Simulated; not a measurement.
# Ru, r2SCAN: a self-consistent calculation at fixed positions

Program: an electronic-structure code (development build), plane waves with its own PAW datasets. The cell is a known structure type with other elements put in, at an estimated volume. It was generated, and needn't be a real material.

## Input

Lengths are in Å, energies in eV and positions fractional. Keys for the starting density, mixing and convergence are left out.

```yaml
crystal:
  lattice:
    - [0.0, 1.930853, 1.930853]
    - [1.930853, 0.0, 1.930853]
    - [1.930853, 1.930853, 0.0]
  atoms:
    - { symbol: Ru, position: [0.0, 0.0, 0.0] }
kpoints:
  mp_grid: { grid: [8, 8, 8], shift: [0.0, 0.0, 0.0] }
magnetization:
  spin_polarized: false
scf:
  occupations: { method: fermi_dirac, width: 0.0412 }
  lower_state_search: "off"
hamiltonian:
  pseudopotentials: { kind: paw }
  xc: r2scan
basis:
  ecutwfc: 500
```

## Result

- Free energy: -5890.5706 eV per cell, -5890.5706 eV per atom (its zero depends on the PAW datasets)
- Energy extrapolated to zero smearing: -5890.5682 eV per cell
- Valence electrons: 16
- k-points at the start of the run: 29
- Spin: not polarised

Electrons near each atom are the smooth valence density's integral over a sphere (radii in Å: Ru 1.40). The spheres may overlap, only waves up to 11 Å⁻¹ are summed, and the values aren't ionic charges.

| Atom | Electrons |
|---|---|
| Ru 1 | 15.25 |

Long-wave Fourier components of the smooth valence density, as its integral over the cell times exp(-iG·r), in electrons:

| h k l | d, Å | Re | Im |
|---|---|---|---|
| 0 0 1 | 2.230 | 6.78 | 0.00 |
| 0 1 0 | 2.230 | 6.78 | 0.00 |
| 1 0 0 | 2.230 | 6.78 | 0.00 |
| 1 1 1 | 2.230 | 6.78 | 0.00 |
| 0 1 1 | 1.931 | 5.39 | 0.00 |
| 1 0 1 | 1.931 | 5.39 | 0.00 |
| 1 1 0 | 1.931 | 5.39 | 0.00 |
| 0 1 -1 | 1.365 | 2.34 | 0.00 |
| 1 0 -1 | 1.365 | 2.34 | 0.00 |
| 1 1 2 | 1.365 | 2.34 | 0.00 |
| 1 2 1 | 1.365 | 2.34 | 0.00 |
| 1 -1 0 | 1.365 | 2.34 | 0.00 |
| 2 1 1 | 1.365 | 2.34 | 0.00 |
| 0 1 2 | 1.164 | 1.20 | 0.00 |

This state isn't known to be the ground state.
